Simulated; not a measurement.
# Fe3Sb3Nb3, r2SCAN: a self-consistent calculation at fixed positions

Program: an electronic-structure code (development build), plane waves with its own PAW datasets. The cell is a known structure type with other elements put in, then strained and with its atoms displaced. It was generated, and needn't be a real material.

## Input

Lengths are in Å, energies in eV and positions fractional. Keys for the starting density, mixing and convergence are left out.

```yaml
crystal:
  lattice:
    - [6.593057, 0.063341, 0.120729]
    - [-3.241674, 5.764829, -0.176673]
    - [0.068316, -0.075996, 3.779883]
  atoms:
    - { symbol: Fe, position: [0.251394, 0.993718, 0.000115] }
    - { symbol: Fe, position: [0.751763, 0.740942, 0.000673] }
    - { symbol: Fe, position: [0.999705, 0.257934, 0.990052] }
    - { symbol: Sb, position: [0.326943, 0.661642, 0.007129] }
    - { symbol: Sb, position: [0.669704, 0.33968, 0.999674] }
    - { symbol: Sb, position: [0.998091, 0.997522, 0.504922] }
    - { symbol: Nb, position: [0.588088, 0.000544, 0.493601] }
    - { symbol: Nb, position: [0.406968, 0.406284, 0.507362] }
    - { symbol: Nb, position: [0.995717, 0.587085, 0.508633] }
kpoints:
  mp_grid: { grid: [3, 3, 5], shift: [0.5, 0.5, 0.0] }
magnetization:
  spin_polarized: false
scf:
  occupations: { method: fermi_dirac, width: 0.1215 }
  lower_state_search: "off"
hamiltonian:
  pseudopotentials: { kind: paw }
  xc: r2scan
basis:
  ecutwfc: 500
```

## Result

- Free energy: -46643.6154 eV per cell, -5182.6239 eV per atom (its zero depends on the PAW datasets)
- Energy extrapolated to zero smearing: -46643.3882 eV per cell
- Valence electrons: 132
- k-points at the start of the run: 23
- Spin: not polarised

Electrons near each atom are the smooth valence density's integral over a sphere (radii in Å: Fe 1.40, Sb 1.40, Nb 1.40). The spheres may overlap, only waves up to 11 Å⁻¹ are summed, and the values aren't ionic charges.

| Atom | Electrons |
|---|---|
| Fe 1 | 16.01 |
| Fe 2 | 16.03 |
| Fe 3 | 16.05 |
| Sb 4 | 13.70 |
| Sb 5 | 13.73 |
| Sb 6 | 13.69 |
| Nb 7 | 11.35 |
| Nb 8 | 11.41 |
| Nb 9 | 11.43 |

Long-wave Fourier components of the smooth valence density, as the integral over the cell of the density times exp(-iG·r), in electrons:

| h k l | d, Å | Re | Im |
|---|---|---|---|
| 0 1 0 | 5.792 | 4.86 | 0.41 |
| 1 0 0 | 5.777 | 7.91 | 0.06 |
| 1 -1 0 | 5.678 | 5.80 | -1.48 |
| 0 0 1 | 3.776 | 23.8 | 1.14 |
| 1 1 0 | 3.361 | 6.43 | -9.85 |
| 1 -2 0 | 3.303 | 4.63 | -10.4 |
| 2 -1 0 | 3.294 | 7.77 | 10.5 |
| 0 1 -1 | 3.224 | -4.87 | 1.14 |
| 1 -1 1 | 3.222 | -2.95 | -0.10 |
| 1 0 1 | 3.178 | -1.33 | 1.41 |
| 1 0 -1 | 3.143 | -1.27 | -1.75 |
| 0 1 1 | 3.106 | -2.43 | 0.20 |
| 1 -1 -1 | 3.072 | -2.76 | -1.39 |
| 0 2 0 | 2.896 | 1.76 | 1.25 |

This state isn't known to be the ground state. Spin polarisation was switched off, and a magnetic state may lie much lower.
